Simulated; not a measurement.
# Er2Ge2Cr2, a composed functional: a self-consistent calculation at fixed positions

Program: an electronic-structure code (development build), plane waves with its own PAW datasets. The cell is a known structure type with other elements put in, at an estimated volume. It was generated, and needn't be a real material.

## Input

Lengths are in Å, energies in eV and positions fractional. Keys for the starting density, mixing and convergence are left out.

```yaml
crystal:
  lattice:
    - [3.96775753, 0.0, 0.0]
    - [0.0, 3.96775753, 0.0]
    - [0.0, 0.0, 7.4781956]
  atoms:
    - { symbol: Er, position: [0.25, 0.25, 0.6553] }
    - { symbol: Er, position: [0.75, 0.75, 0.3447] }
    - { symbol: Ge, position: [0.25, 0.25, 0.2493] }
    - { symbol: Ge, position: [0.75, 0.75, 0.7507] }
    - { symbol: Cr, position: [0.75, 0.25, 0.0] }
    - { symbol: Cr, position: [0.25, 0.75, 0.0] }
kpoints:
  mp_grid: { grid: [5, 5, 3], shift: [0.0, 0.0, 0.0] }
magnetization:
  spin_polarized: false
scf:
  occupations: { method: fermi_dirac }
  lower_state_search: "off"
hamiltonian:
  pseudopotentials: { kind: paw }
  xc: { exchange: { rpbe: 0.39, slater: 0.61 }, correlation: lyp }
basis:
  ecutwfc: 420
```

## Result

- Free energy: -38909.6402 eV per cell, -6484.9400 eV per atom (its zero depends on the PAW datasets)
- Energy extrapolated to zero smearing: -38909.0201 eV per cell
- Valence electrons: 100
- k-points at the start of the run: 12
- Spin: not polarised

Electrons near each atom are the smooth valence density's integral over a sphere (radii in Å: Er 1.40, Ge 1.40, Cr 1.40). The spheres may overlap, only waves up to 11 Å⁻¹ are summed, and the values aren't ionic charges.

| Atom | Electrons |
|---|---|
| Er 1 | 20.06 |
| Er 2 | 20.06 |
| Ge 3 | 13.15 |
| Ge 4 | 13.15 |
| Cr 5 | 13.18 |
| Cr 6 | 13.18 |

Long-wave Fourier components of the smooth valence density, as its integral over the cell times exp(-iG·r), in electrons:

| h k l | d, Å | Re | Im |
|---|---|---|---|
| 0 0 1 | 7.478 | 3.46 | 0.00 |
| 0 0 2 | 3.739 | -12.8 | 0.00 |
| 0 1 1 | 3.505 | 5.30 | 0.00 |
| 0 1 -1 | 3.505 | -5.30 | 0.00 |
| 1 0 1 | 3.505 | 5.30 | 0.00 |
| 1 0 -1 | 3.505 | -5.30 | 0.00 |
| 1 1 0 | 2.806 | -28.6 | 0.00 |
| 1 -1 0 | 2.806 | 28.6 | 0.00 |
| 0 1 2 | 2.721 | -25.3 | 0.00 |
| 0 1 -2 | 2.721 | 25.3 | 0.00 |
| 1 0 2 | 2.721 | -25.3 | 0.00 |
| 1 0 -2 | 2.721 | 25.3 | 0.00 |
| 1 1 1 | 2.627 | 31.8 | 0.00 |
| 1 1 -1 | 2.627 | 31.8 | 0.00 |

This state isn't known to be the ground state.
